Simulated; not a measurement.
# Ga2N2Ca2, BLYP: a self-consistent calculation at fixed positions

Program: an electronic-structure code (development build), plane waves with its own PAW datasets. The cell is a crystal's, with a point defect. It was generated, and needn't be a real material.

## Input

Lengths are in Å, energies in eV and positions fractional. Keys for the starting density, mixing and convergence are left out.

```yaml
crystal:
  lattice:
    - [3.595153, 0.007369, -0.008508]
    - [0.007369, 3.581829, -0.007472]
    - [-0.018013, -0.015819, 7.564553]
  atoms:
    - { symbol: Ga, position: [0.974318, 0.495201, 0.092714] }
    - { symbol: "N", position: [0.491094, 0.992712, 0.904934] }
    - { symbol: Ca, position: [0.006957, 0.502836, 0.641689] }
    - { symbol: Ca, position: [0.497099, 0.98082, 0.342433] }
    - { symbol: Ga, position: [0.988914, 0.518332, 0.334653] }
    - { symbol: "N", position: [0.5307, 0.995039, 0.667915] }
kpoints:
  mp_grid: { grid: [5, 5, 3], shift: [0.5, 0.5, 0.5] }
magnetization:
  spin_polarized: false
scf:
  occupations: { method: fermi_dirac }
  lower_state_search: "off"
hamiltonian:
  pseudopotentials: { kind: paw }
  xc: blyp
basis:
  ecutwfc: 420
```

## Result

- Free energy: -11994.2533 eV per cell, -1999.0422 eV per atom (its zero depends on the PAW datasets)
- Energy extrapolated to zero smearing: -11994.1861 eV per cell
- Valence electrons: 56
- k-points at the start of the run: 38
- Spin: not polarised

Electrons near each atom are the smooth valence density's integral over a sphere (radii in Å: Ga 1.40, N 1.02, Ca 1.40). The spheres may overlap, only waves up to 11 Å⁻¹ are summed, and the values aren't ionic charges.

| Atom | Electrons |
|---|---|
| Ga 1 | 12.47 |
| N 2 | 4.34 |
| Ca 3 | 8.74 |
| Ca 4 | 9.01 |
| Ga 5 | 13.35 |
| N 6 | 4.62 |

Long-wave Fourier components of the smooth valence density, as its integral over the cell times exp(-iG·r), in electrons:

| h k l | d, Å | Re | Im |
|---|---|---|---|
| 0 0 1 | 7.564 | -5.01 | -10.9 |
| 0 0 2 | 3.782 | -5.64 | -0.49 |
| 1 0 0 | 3.595 | 12.2 | 2.42 |
| 0 1 0 | 3.582 | -12.3 | 2.05 |
| 1 0 -1 | 3.253 | 0.24 | 9.36 |
| 0 1 -1 | 3.242 | -2.53 | -10.0 |
| 1 0 1 | 3.241 | 2.31 | -8.07 |
| 0 1 1 | 3.232 | -0.27 | 7.64 |
| 1 0 -2 | 2.612 | -0.85 | 9.82 |
| 0 1 -2 | 2.606 | 1.10 | -10.7 |
| 1 0 2 | 2.600 | 1.66 | -9.87 |
| 0 1 2 | 2.595 | -2.05 | 9.05 |
| 1 1 0 | 2.543 | -31.4 | -1.35 |
| 1 -1 0 | 2.532 | -31.2 | -1.39 |

This state isn't known to be the ground state.
